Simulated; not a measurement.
# Tb2Cu2Sb4, PBE: a self-consistent calculation at fixed positions

Program: an electronic-structure code (development build), plane waves with its own PAW datasets. The cell is strained, with displaced atoms. It was generated, and needn't be a real material.

## Input

Lengths are in Å, energies in eV and positions fractional. Keys for the starting density, mixing and convergence are left out.

```yaml
crystal:
  lattice:
    - [4.307063, 0.021643, 0.092373]
    - [0.021643, 4.212868, 0.019356]
    - [0.214595, 0.044967, 9.78916]
  atoms:
    - { symbol: Tb, position: [0.258088, 0.241236, 0.759542], spin: 6.0 }
    - { symbol: Tb, position: [0.791172, 0.691867, 0.247528], spin: 6.0 }
    - { symbol: Cu, position: [0.764732, 0.253311, 0.998721], spin: 1.0 }
    - { symbol: Cu, position: [0.225931, 0.761802, 0.005831], spin: 1.0 }
    - { symbol: Sb, position: [0.718468, 0.21107, 0.497368] }
    - { symbol: Sb, position: [0.208509, 0.743535, 0.481519] }
    - { symbol: Sb, position: [0.21835, 0.167308, 0.157771] }
    - { symbol: Sb, position: [0.801283, 0.786514, 0.827385] }
kpoints:
  mp_grid: { grid: [4, 4, 2], shift: [0.0, 0.0, 0.5] }
magnetization:
  spin_polarized: true
scf:
  occupations: { method: fermi_dirac }
hamiltonian:
  pseudopotentials: { kind: paw }
  xc: pbe
basis:
  ecutwfc: 420
```

## Result

- Free energy: -59079.4088 eV per cell, -7384.9261 eV per atom (its zero depends on the PAW datasets)
- Energy extrapolated to zero smearing: -59079.2137 eV per cell
- Valence electrons: 136
- k-points at the start of the run: 16
- Spin: collinear
- Total spin moment of the cell: about 11.6 μB

Electrons near each atom are the smooth valence density's integral over a sphere (radii in Å: Tb 1.40, Cu 1.40, Sb 1.40). The spheres may overlap, only waves up to 11 Å⁻¹ are summed, and the values aren't ionic charges. The spin moments are the program's own, from other spheres that don't overlap.

| Atom | Electrons | Spin moment, μB |
|---|---|---|
| Tb 1 | 16.83 | 5.76 |
| Tb 2 | 16.88 | 5.79 |
| Cu 3 | 18.60 | 0.00 |
| Cu 4 | 18.77 | 0.00 |
| Sb 5 | 13.18 | -0.02 |
| Sb 6 | 13.17 | -0.02 |
| Sb 7 | 13.41 | -0.01 |
| Sb 8 | 13.33 | -0.02 |

Long-wave Fourier components of the smooth valence density, as its integral over the cell times exp(-iG·r), in electrons:

| h k l | d, Å | Re | Im |
|---|---|---|---|
| 0 0 1 | 9.782 | 24.4 | -1.77 |
| 0 0 2 | 4.891 | 15.6 | 2.45 |
| 1 0 0 | 4.304 | 13.5 | -0.53 |
| 0 1 0 | 4.213 | 6.91 | 0.56 |
| 1 0 1 | 4.004 | 13.6 | -5.17 |
| 0 1 1 | 3.882 | 13.9 | 2.18 |
| 1 0 -1 | 3.878 | -1.28 | 1.64 |
| 0 1 -1 | 3.857 | -8.38 | -4.44 |
| 1 0 2 | 3.303 | -14.7 | 0.47 |
| 0 0 3 | 3.261 | -9.80 | -7.48 |
| 0 1 2 | 3.206 | -10.4 | -3.62 |
| 0 1 -2 | 3.178 | 16.9 | 1.14 |
| 1 0 -2 | 3.164 | 12.6 | -1.44 |
| 1 1 0 | 3.025 | 8.33 | 3.49 |

This state isn't known to be the ground state. An open f shell has many self-consistent states, and a run often ends in a higher one.
